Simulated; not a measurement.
# AgSb2F12, r2SCAN: a self-consistent calculation at fixed positions

Program: an electronic-structure code (development build), plane waves with its own PAW datasets. The cell is strained, with displaced atoms. It was generated, and needn't be a real material.

## Input

Lengths are in Å, energies in eV and positions fractional. Keys for the starting density, mixing and convergence are left out.

```yaml
crystal:
  lattice:
    - [5.165641, 0.094906, -0.027091]
    - [2.350046, 4.877573, 0.087984]
    - [0.146422, 2.417287, 8.206759]
  atoms:
    - { symbol: Ag, position: [0.499703, 0.498718, 0.508236] }
    - { symbol: Sb, position: [0.72708, 0.032317, 0.210426] }
    - { symbol: Sb, position: [0.261699, 0.964928, 0.769597] }
    - { symbol: F, position: [0.377455, 0.221712, 0.222253] }
    - { symbol: F, position: [0.67652, 0.737647, 0.781664] }
    - { symbol: F, position: [0.762685, 0.237462, 0.361621] }
    - { symbol: F, position: [0.217441, 0.741937, 0.638324] }
    - { symbol: F, position: [0.717908, 0.76279, 0.135295] }
    - { symbol: F, position: [0.270189, 0.249316, 0.860778] }
    - { symbol: F, position: [0.817281, 0.226604, 0.063322] }
    - { symbol: F, position: [0.20011, 0.764718, 0.932833] }
    - { symbol: F, position: [0.718611, 0.730888, 0.453945] }
    - { symbol: F, position: [0.303399, 0.230249, 0.567708] }
    - { symbol: F, position: [0.11203, 0.793307, 0.291313] }
    - { symbol: F, position: [0.861759, 0.244234, 0.726174] }
kpoints:
  mp_grid: { grid: [4, 4, 3], shift: [0.0, 0.5, 0.5] }
magnetization:
  spin_polarized: false
scf:
  occupations: { method: fermi_dirac, width: 0.0456 }
  lower_state_search: "off"
hamiltonian:
  pseudopotentials: { kind: paw }
  xc: r2scan
basis:
  ecutwfc: 500
```

## Result

- Free energy: -30312.9773 eV per cell, -2020.8652 eV per atom (its zero depends on the PAW datasets)
- Energy extrapolated to zero smearing: -30312.9563 eV per cell
- Valence electrons: 133
- k-points at the start of the run: 24
- Spin: not polarised

Electrons near each atom are the smooth valence density's integral over a sphere (radii in Å: Ag 1.40, Sb 1.40, F 0.96). The spheres may overlap, only waves up to 11 Å⁻¹ are summed, and the values aren't ionic charges.

| Atom | Electrons |
|---|---|
| Ag 1 | 18.08 |
| Sb 2 | 16.11 |
| Sb 3 | 14.83 |
| F 4 | 6.95 |
| F 5 | 6.73 |
| F 6 | 6.77 |
| F 7 | 6.78 |
| F 8 | 6.84 |
| F 9 | 6.75 |
| F 10 | 7.00 |
| F 11 | 6.96 |
| F 12 | 6.70 |
| F 13 | 6.76 |
| F 14 | 6.83 |
| F 15 | 6.79 |

Long-wave Fourier components of the smooth valence density, as the integral over the cell of the density times exp(-iG·r), in electrons:

| h k l | d, Å | Re | Im |
|---|---|---|---|
| 0 0 1 | 8.155 | -13.1 | 2.51 |
| 0 1 1 | 4.660 | 15.4 | -5.03 |
| 0 1 0 | 4.609 | 11.0 | -0.07 |
| 1 0 0 | 4.576 | -15.3 | 2.01 |
| 1 1 0 | 4.435 | 16.9 | 0.90 |
| 1 0 -1 | 4.224 | -13.8 | 0.08 |
| 1 1 1 | 4.206 | 17.6 | 0.47 |
| 0 0 2 | 4.078 | -13.8 | -3.43 |
| 1 0 1 | 3.793 | 43.8 | 2.33 |
| 0 1 2 | 3.650 | -36.3 | 0.02 |
| 1 1 -1 | 3.646 | -39.5 | -0.12 |
| 0 1 -1 | 3.576 | 23.3 | 3.12 |
| 1 1 2 | 3.292 | 17.2 | 0.90 |
| 1 0 -2 | 3.254 | -18.8 | -3.13 |

This state isn't known to be the ground state.
